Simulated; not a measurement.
# Ir5B2, a composed functional: a self-consistent calculation at fixed positions

Program: an electronic-structure code (development build), plane waves with its own PAW datasets. The cell is a crystal's, with a point defect. It was generated, and needn't be a real material.

## Input

Lengths are in Å, energies in eV and positions fractional. Keys for the starting density, mixing and convergence are left out.

```yaml
crystal:
  lattice:
    - [4.991201, 0.110116, 0.068485]
    - [-2.400237, 4.312779, -0.151744]
    - [-2.399033, 1.27255, 4.640253]
  atoms:
    - { symbol: Ir, position: [0.253024, 0.097923, 0.745163] }
    - { symbol: Ir, position: [0.912374, 0.412483, 0.742111] }
    - { symbol: Ir, position: [0.415149, 0.24644, 0.248815] }
    - { symbol: Ir, position: [0.733167, 0.905158, 0.246345] }
    - { symbol: Ir, position: [0.098107, 0.574781, 0.252075] }
    - { symbol: B, position: [0.013503, 0.010075, 0.005179] }
    - { symbol: B, position: [0.486039, 0.485464, 0.498208] }
kpoints:
  mp_grid: { grid: [4, 4, 4], shift: [0.0, 0.0, 0.0] }
magnetization:
  spin_polarized: false
scf:
  occupations: { method: fermi_dirac }
  lower_state_search: "off"
hamiltonian:
  pseudopotentials: { kind: paw }
  xc: { exchange: { rpw86: 0.89, b88: 0.11 }, correlation: pbe }
basis:
  ecutwfc: 420
```

## Result

- Free energy: -60354.6303 eV per cell, -8622.0900 eV per atom (its zero depends on the PAW datasets)
- Energy extrapolated to zero smearing: -60354.4891 eV per cell
- Valence electrons: 91
- k-points at the start of the run: 36
- Spin: not polarised

Electrons near each atom are the smooth valence density's integral over a sphere (radii in Å: Ir 1.40, B 1.15). The spheres may overlap, only waves up to 11 Å⁻¹ are summed, and the values aren't ionic charges.

| Atom | Electrons |
|---|---|
| Ir 1 | 16.15 |
| Ir 2 | 16.02 |
| Ir 3 | 16.29 |
| Ir 4 | 16.02 |
| Ir 5 | 16.12 |
| B 6 | 3.75 |
| B 7 | 3.97 |

Long-wave Fourier components of the smooth valence density, as its integral over the cell times exp(-iG·r), in electrons:

| h k l | d, Å | Re | Im |
|---|---|---|---|
| 0 0 1 | 4.707 | -0.85 | -13.5 |
| 0 1 0 | 4.232 | -0.99 | -14.1 |
| 1 0 0 | 4.211 | 8.61 | -7.58 |
| 1 -1 -1 | 4.010 | -11.4 | 5.55 |
| 1 0 -1 | 3.747 | -1.60 | -11.2 |
| 1 -1 0 | 3.725 | -1.84 | -7.92 |
| 0 1 1 | 3.622 | 17.0 | 0.58 |
| 0 1 -1 | 2.821 | -7.36 | 0.40 |
| 1 0 1 | 2.755 | 5.27 | 9.16 |
| 1 -1 -2 | 2.648 | 6.43 | 5.71 |
| 1 1 0 | 2.562 | -20.1 | 6.70 |
| 2 -1 -1 | 2.493 | -18.8 | -6.30 |
| 1 -2 -1 | 2.463 | -15.1 | 7.62 |
| 1 -1 1 | 2.410 | 7.97 | -2.93 |

This state isn't known to be the ground state.
